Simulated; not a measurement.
# PdPtF6, PBE: a self-consistent calculation at fixed positions

Program: an electronic-structure code (development build), plane waves with its own PAW datasets. The cell is a slab in vacuum. It was generated, and needn't be a real material.

## Input

Lengths are in Å, energies in eV and positions fractional. Keys for the starting density, mixing and convergence are left out.

```yaml
crystal:
  lattice:
    - [5.693837, 0.0, 0.0]
    - [-2.462705, -4.577946, 0.0]
    - [0.0, 0.0, 16.111368]
  atoms:
    - { symbol: Pd, position: [0.18923, 0.857747, 0.133717] }
    - { symbol: Pt, position: [0.540535, 0.519609, 0.015704] }
    - { symbol: F, position: [0.868808, 0.017757, 0.177671] }
    - { symbol: F, position: [0.792711, 0.439709, 0.064349] }
    - { symbol: F, position: [0.760906, 0.946968, 0.00103] }
    - { symbol: F, position: [0.390904, 0.58959, 0.136147] }
    - { symbol: F, position: [0.428963, 0.116723, 0.210962] }
    - { symbol: F, position: [0.250074, 0.028989, 0.03155] }
kpoints:
  mp_grid: { grid: [4, 4, 1], shift: [0.5, 0.0, 0.0] }
magnetization:
  spin_polarized: false
scf:
  occupations: { method: fermi_dirac }
  lower_state_search: "off"
hamiltonian:
  pseudopotentials: { kind: paw }
  xc: pbe
basis:
  ecutwfc: 420
```

## Result

- Free energy: -24333.1973 eV per cell, -3041.6497 eV per atom (its zero depends on the PAW datasets)
- Energy extrapolated to zero smearing: -24333.0498 eV per cell
- Valence electrons: 78
- k-points at the start of the run: 8
- Spin: not polarised

Electrons near each atom are the smooth valence density's integral over a sphere (radii in Å: Pd 1.40, Pt 1.40, F 0.96). The spheres may overlap, only waves up to 11 Å⁻¹ are summed, and the values aren't ionic charges.

| Atom | Electrons |
|---|---|
| Pd 1 | 17.29 |
| Pt 2 | 16.83 |
| F 3 | 6.46 |
| F 4 | 6.67 |
| F 5 | 6.60 |
| F 6 | 6.55 |
| F 7 | 6.59 |
| F 8 | 6.70 |

Long-wave Fourier components of the smooth valence density, as the integral over the cell of the density times exp(-iG·r), in electrons:

| h k l | d, Å | Re | Im |
|---|---|---|---|
| 0 0 1 | 16.111 | 58.6 | -37.3 |
| 0 0 2 | 8.056 | 20.8 | -42.6 |
| 0 0 3 | 5.370 | -0.21 | -20.3 |
| 1 0 0 | 5.014 | -12.7 | -5.82 |
| 1 0 1 | 4.788 | -20.8 | 1.24 |
| 1 0 -1 | 4.788 | -0.81 | -2.88 |
| 1 -1 0 | 4.652 | 10.2 | -14.4 |
| 0 1 0 | 4.578 | 7.32 | 9.83 |
| 1 -1 1 | 4.469 | 2.52 | -7.73 |
| 1 -1 -1 | 4.469 | 20.5 | -12.6 |
| 0 1 1 | 4.404 | 4.55 | -1.71 |
| 0 1 -1 | 4.404 | -5.50 | 19.0 |
| 1 0 2 | 4.257 | -20.5 | 9.77 |
| 1 0 -2 | 4.257 | 2.94 | 9.20 |

This state isn't known to be the ground state.
